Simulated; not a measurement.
# Pt2Se2, r2SCAN: a self-consistent calculation at fixed positions

Program: an electronic-structure code (development build), plane waves with its own PAW datasets. The cell is a known structure type with other elements put in, then strained and with its atoms displaced. It was generated, and needn't be a real material.

## Input

Lengths are in Å, energies in eV and positions fractional. Keys for the starting density, mixing and convergence are left out.

```yaml
crystal:
  lattice:
    - [5.134795, -0.089332, 0.0557]
    - [-0.089332, 4.926589, -0.064598]
    - [0.069272, -0.080337, 6.297883]
  atoms:
    - { symbol: Pt, position: [0.990071, 0.495044, 0.006055] }
    - { symbol: Pt, position: [0.523757, 0.976409, 0.508793] }
    - { symbol: Se, position: [0.988482, 0.015675, 0.260034] }
    - { symbol: Se, position: [0.999851, 0.991266, 0.764649] }
kpoints:
  mp_grid: { grid: [4, 4, 3], shift: [0.0, 0.0, 0.5] }
magnetization:
  spin_polarized: false
scf:
  occupations: { method: cold, width: 0.0223 }
  lower_state_search: "off"
hamiltonian:
  pseudopotentials: { kind: paw }
  xc: r2scan
basis:
  ecutwfc: 500
```

## Result

- Free energy: -36024.5792 eV per cell, -9006.1448 eV per atom (its zero depends on the PAW datasets)
- Energy extrapolated to zero smearing: -36024.5789 eV per cell
- Valence electrons: 68
- k-points at the start of the run: 26
- Spin: not polarised

Electrons near each atom are the smooth valence density's integral over a sphere (radii in Å: Pt 1.40, Se 1.40). The spheres may overlap, only waves up to 11 Å⁻¹ are summed, and the values aren't ionic charges.

| Atom | Electrons |
|---|---|
| Pt 1 | 16.50 |
| Pt 2 | 16.49 |
| Se 3 | 14.62 |
| Se 4 | 14.62 |

Long-wave Fourier components of the smooth valence density, as its integral over the cell times exp(-iG·r), in electrons:

| h k l | d, Å | Re | Im |
|---|---|---|---|
| 0 0 1 | 6.295 | 0.44 | 0.24 |
| 1 0 0 | 5.131 | 27.3 | 4.20 |
| 0 1 0 | 4.923 | 26.7 | 1.10 |
| 1 0 1 | 4.019 | 27.7 | -2.48 |
| 1 0 -1 | 3.937 | 25.8 | -0.01 |
| 0 1 -1 | 3.926 | -23.9 | -3.44 |
| 0 1 1 | 3.831 | -27.5 | -0.96 |
| 1 -1 0 | 3.616 | -0.78 | 4.70 |
| 1 1 0 | 3.492 | -0.96 | -0.73 |
| 1 -1 1 | 3.182 | 2.11 | -3.92 |
| 0 0 2 | 3.148 | 0.62 | 1.33 |
| 1 -1 -1 | 3.091 | -2.45 | -3.73 |
| 1 1 -1 | 3.058 | 1.29 | -0.76 |
| 1 1 1 | 3.049 | -0.57 | -1.22 |

This state isn't known to be the ground state.
